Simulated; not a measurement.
# NaCd4As3, LDA: a self-consistent calculation at fixed positions

Program: an electronic-structure code (development build), plane waves with its own PAW datasets. The cell is strained, with displaced atoms. It was generated, and needn't be a real material.

## Input

Lengths are in Å, energies in eV and positions fractional. Keys for the starting density, mixing and convergence are left out.

```yaml
crystal:
  lattice:
    - [2.202557, 3.851099, 0.044725]
    - [-2.209809, 3.855286, 0.00162]
    - [0.111053, -2.501358, 11.082562]
  atoms:
    - { symbol: Na, position: [0.503052, 0.483954, 0.500242] }
    - { symbol: Cd, position: [0.136556, 0.095056, 0.274402] }
    - { symbol: Cd, position: [0.906913, 0.912471, 0.71458] }
    - { symbol: Cd, position: [0.333789, 0.256418, 0.893932] }
    - { symbol: Cd, position: [0.717146, 0.724924, 0.111992] }
    - { symbol: As, position: [0.255043, 0.184031, 0.658575] }
    - { symbol: As, position: [0.770097, 0.750936, 0.346265] }
    - { symbol: As, position: [0.033945, 0.065269, 0.984141] }
kpoints:
  mp_grid: { grid: [5, 5, 2], shift: [0.5, 0.5, 0.0] }
magnetization:
  spin_polarized: false
scf:
  occupations: { method: fermi_dirac }
  lower_state_search: "off"
hamiltonian:
  pseudopotentials: { kind: paw }
  xc: lda
basis:
  ecutwfc: 420
```

## Result

- Free energy: -48259.7225 eV per cell, -6032.4653 eV per atom (its zero depends on the PAW datasets)
- Energy extrapolated to zero smearing: -48259.7176 eV per cell
- Valence electrons: 134
- k-points at the start of the run: 26
- Spin: not polarised

Electrons near each atom are the smooth valence density's integral over a sphere (radii in Å: Na 1.40, Cd 1.40, As 1.40). The spheres may overlap, only waves up to 11 Å⁻¹ are summed, and the values aren't ionic charges.

| Atom | Electrons |
|---|---|
| Na 1 | 8.26 |
| Cd 2 | 18.83 |
| Cd 3 | 18.83 |
| Cd 4 | 18.89 |
| Cd 5 | 18.74 |
| As 6 | 14.15 |
| As 7 | 14.13 |
| As 8 | 14.15 |

Long-wave Fourier components of the smooth valence density, as its integral over the cell times exp(-iG·r), in electrons:

| h k l | d, Å | Re | Im |
|---|---|---|---|
| 0 0 1 | 11.096 | 12.3 | 0.90 |
| 0 0 2 | 5.548 | -14.7 | 0.36 |
| 1 1 -1 | 3.822 | 23.4 | -11.5 |
| 1 0 0 | 3.810 | 17.2 | -3.80 |
| 0 1 0 | 3.802 | 30.9 | -5.14 |
| 1 1 0 | 3.764 | -24.5 | -7.49 |
| 0 1 -1 | 3.743 | -13.7 | -11.8 |
| 1 0 -1 | 3.709 | -12.4 | -1.30 |
| 0 0 3 | 3.699 | 28.1 | 4.83 |
| 1 0 1 | 3.506 | 21.7 | -2.35 |
| 1 1 -2 | 3.480 | 18.0 | -1.89 |
| 0 1 1 | 3.466 | 28.5 | 0.64 |
| 1 1 1 | 3.352 | -37.8 | 2.70 |
| 0 1 -2 | 3.337 | -37.2 | -2.90 |

This state isn't known to be the ground state.
